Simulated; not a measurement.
# CoF3K, a composed functional: a self-consistent calculation at fixed positions

Program: an electronic-structure code (development build), plane waves with its own PAW datasets. The cell is a known structure type with other elements put in, at an estimated volume. It was generated, and needn't be a real material.

## Input

Lengths are in Å, energies in eV and positions fractional. Keys for the starting density, mixing and convergence are left out.

```yaml
crystal:
  lattice:
    - [4.157674, 0.0, 0.0]
    - [0.0, 4.157674, 0.0]
    - [0.0, 0.0, 4.157674]
  atoms:
    - { symbol: Co, position: [0.5, 0.5, 0.5], spin: 3.0 }
    - { symbol: F, position: [0.0, 0.5, 0.5] }
    - { symbol: F, position: [0.5, 0.0, 0.5] }
    - { symbol: F, position: [0.5, 0.5, 0.0] }
    - { symbol: K, position: [0.0, 0.0, 0.0] }
kpoints:
  mp_grid: { grid: [3, 3, 3], shift: [0, 0, 0] }
magnetization:
  spin_polarized: true
scf:
  occupations: { method: gaussian, width: 0.0512 }
hamiltonian:
  pseudopotentials: { kind: paw }
  xc:
    exchange: pbe
    correlation: pbe
    exx: { coeff: 0.264, omega: 0.298 }
basis:
  ecutwfc: 420
```

## Result

The hybrid ran on the mesh above. Its free energy and density were then corrected to a 4×4×4 mesh, by adding the change that a PBE run showed between the two meshes.

- Free energy: -9092.0351 eV per cell, -1818.4070 eV per atom (its zero depends on the PAW datasets)
- Valence electrons: 47
- Spin: collinear
- Total spin moment of the cell: about 3.0 μB

Electrons near each atom are the smooth valence density's integral over a sphere (radii in Å: Co 1.39, F 0.96, K 1.40). The spheres may overlap, only waves up to 11 Å⁻¹ are summed, and the values aren't ionic charges. The spin moments are the program's own, from other spheres that don't overlap.

| Atom | Electrons | Spin moment, μB |
|---|---|---|
| Co 1 | 16.14 | 2.69 |
| F 2 | 6.75 | 0.05 |
| F 3 | 6.75 | 0.05 |
| F 4 | 6.75 | 0.05 |
| K 5 | 7.82 | 0.00 |

Long-wave Fourier components of the smooth valence density, as its integral over the cell times exp(-iG·r), in electrons:

| h k l | d, Å | Re | Im |
|---|---|---|---|
| 0 0 1 | 4.158 | -13.9 | 0.00 |
| 0 1 0 | 4.158 | -13.9 | 0.00 |
| 1 0 0 | 4.158 | -13.9 | 0.00 |
| 0 1 1 | 2.940 | 11.8 | 0.00 |
| 0 1 -1 | 2.940 | 11.7 | 0.00 |
| 1 0 1 | 2.940 | 11.7 | 0.00 |
| 1 0 -1 | 2.940 | 11.8 | 0.00 |
| 1 1 0 | 2.940 | 11.7 | 0.00 |
| 1 -1 0 | 2.940 | 11.8 | 0.00 |
| 1 1 1 | 2.400 | 7.30 | 0.00 |
| 1 1 -1 | 2.400 | 7.30 | 0.00 |
| 1 -1 1 | 2.400 | 7.30 | 0.00 |
| 1 -1 -1 | 2.400 | 7.26 | 0.00 |
| 0 0 2 | 2.079 | 25.6 | 0.00 |

This state isn't known to be the ground state.
